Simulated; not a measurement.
# BeH3, PBE: a self-consistent calculation at fixed positions

Program: an electronic-structure code (development build), plane waves with its own PAW datasets. The cell is a crystal's, with a point defect. It was generated, and needn't be a real material.

## Input

Lengths are in Å, energies in eV and positions fractional. Keys for the starting density, mixing and convergence are left out.

```yaml
crystal:
  lattice:
    - [3.302845, 0.002813, -0.018559]
    - [0.002813, 3.228082, 0.018722]
    - [-0.018559, 0.018722, 3.381857]
  atoms:
    - { symbol: Be, position: [0.996921, 0.998763, 0.00532] }
    - { symbol: H, position: [0.993671, 0.954823, 0.491703] }
    - { symbol: H, position: [0.498002, 0.992513, 0.00472] }
    - { symbol: H, position: [0.995854, 0.466454, 0.005598] }
kpoints:
  mp_grid: { grid: [5, 6, 5], shift: [0.5, 0.5, 0.0] }
magnetization:
  spin_polarized: false
scf:
  occupations: { method: fermi_dirac }
  lower_state_search: "off"
hamiltonian:
  pseudopotentials: { kind: paw }
  xc: pbe
basis:
  ecutwfc: 420
```

## Result

- Free energy: -138.1761 eV per cell, -34.5440 eV per atom (its zero depends on the PAW datasets)
- Energy extrapolated to zero smearing: -138.1669 eV per cell
- Valence electrons: 5
- k-points at the start of the run: 75
- Spin: not polarised

Electrons near each atom are the smooth valence density's integral over a sphere (radii in Å: Be 1.31, H 0.66). The spheres may overlap, only waves up to 11 Å⁻¹ are summed, and the values aren't ionic charges.

| Atom | Electrons |
|---|---|
| Be 1 | 1.95 |
| H 2 | 0.59 |
| H 3 | 0.60 |
| H 4 | 0.62 |

Long-wave Fourier components of the smooth valence density, as its integral over the cell times exp(-iG·r), in electrons:

| h k l | d, Å | Re | Im |
|---|---|---|---|
| 0 0 1 | 3.381 | 1.38 | -0.12 |
| 1 0 0 | 3.303 | 1.32 | 0.05 |
| 0 1 0 | 3.228 | 1.25 | 0.05 |
| 1 0 -1 | 2.376 | -0.32 | 0.04 |
| 1 0 1 | 2.350 | -0.32 | -0.06 |
| 0 1 1 | 2.348 | -0.31 | -0.30 |
| 0 1 -1 | 2.322 | -0.33 | -0.21 |
| 1 1 0 | 2.311 | -0.38 | -0.01 |
| 1 -1 0 | 2.306 | -0.37 | 0.02 |
| 1 -1 -1 | 1.920 | -1.12 | 0.21 |
| 1 1 1 | 1.908 | -1.10 | -0.26 |
| 1 1 -1 | 1.907 | -1.11 | -0.25 |
| 1 -1 1 | 1.891 | -1.10 | 0.19 |
| 0 0 2 | 1.691 | 0.92 | -0.01 |

This state isn't known to be the ground state.
